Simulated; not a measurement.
# Ge4Ho3Ni4, r2SCAN: a self-consistent calculation at fixed positions

Program: an electronic-structure code (development build), plane waves with its own PAW datasets. The cell is a known structure type with other elements put in, then strained and with its atoms displaced. It was generated, and needn't be a real material.

## Input

Lengths are in Å, energies in eV and positions fractional. Keys for the starting density, mixing and convergence are left out.

```yaml
crystal:
  lattice:
    - [-0.010501, 6.71814, -0.009032]
    - [3.981155, -0.006209, 0.008404]
    - [1.971268, 3.3649, -6.593159]
  atoms:
    - { symbol: Ge, position: [0.220864, 0.205703, 0.568957] }
    - { symbol: Ge, position: [0.788043, 0.793444, 0.435914] }
    - { symbol: Ho, position: [0.360625, 0.884235, 0.252499] }
    - { symbol: Ho, position: [0.625305, 0.101272, 0.760642] }
    - { symbol: Ge, position: [0.697744, 0.504714, 0.993666] }
    - { symbol: Ge, position: [0.306091, 0.507891, 0.001016] }
    - { symbol: Ni, position: [0.378284, 0.669966, 0.650558] }
    - { symbol: Ni, position: [0.975264, 0.653834, 0.652891] }
    - { symbol: Ni, position: [0.612709, 0.333908, 0.349197] }
    - { symbol: Ni, position: [0.028131, 0.313018, 0.349776] }
    - { symbol: Ho, position: [0.999707, 0.995933, 0.996775] }
kpoints:
  mp_grid: { grid: [3, 5, 3], shift: [0.0, 0.0, 0.5] }
magnetization:
  spin_polarized: false
scf:
  occupations: { method: fermi_dirac, width: 0.0407 }
  lower_state_search: standard
hamiltonian:
  pseudopotentials: { kind: paw }
  xc: r2scan
basis:
  ecutwfc: 500
```

## Result

- Free energy: -74583.0153 eV per cell, -6780.2741 eV per atom (its zero depends on the PAW datasets)
- Energy extrapolated to zero smearing: -74582.8424 eV per cell
- Valence electrons: 191
- k-points at the start of the run: 23
- Spin: not polarised

Electrons near each atom are the smooth valence density's integral over a sphere (radii in Å: Ge 1.40, Ho 1.40, Ni 1.38). The spheres may overlap, only waves up to 11 Å⁻¹ are summed, and the values aren't ionic charges.

| Atom | Electrons |
|---|---|
| Ge 1 | 13.30 |
| Ge 2 | 13.24 |
| Ho 3 | 19.05 |
| Ho 4 | 19.07 |
| Ge 5 | 13.35 |
| Ge 6 | 13.34 |
| Ni 7 | 17.81 |
| Ni 8 | 17.84 |
| Ni 9 | 17.75 |
| Ni 10 | 17.82 |
| Ho 11 | 18.99 |

Long-wave Fourier components of the smooth valence density, as its integral over the cell times exp(-iG·r), in electrons:

| h k l | d, Å | Re | Im |
|---|---|---|---|
| 0 0 1 | 6.593 | -17.3 | 1.28 |
| 1 0 1 | 5.992 | -4.22 | 1.46 |
| 1 0 0 | 5.979 | -1.36 | -2.16 |
| 0 1 0 | 3.816 | -5.31 | 1.08 |
| 0 1 1 | 3.807 | -8.64 | 0.16 |
| 1 0 2 | 3.683 | -2.87 | 0.24 |
| 1 0 -1 | 3.674 | 1.61 | 1.90 |
| 1 -1 0 | 3.430 | -2.63 | 0.08 |
| 1 1 1 | 3.420 | -3.14 | -2.68 |
| 2 0 1 | 3.359 | 0.03 | -0.38 |
| 0 0 2 | 3.296 | 1.43 | 3.38 |
| 1 -1 1 | 3.049 | 6.31 | -2.76 |
| 1 1 0 | 3.039 | 10.7 | -0.86 |
| 1 -1 -1 | 3.036 | 14.0 | 2.60 |

This state isn't known to be the ground state.
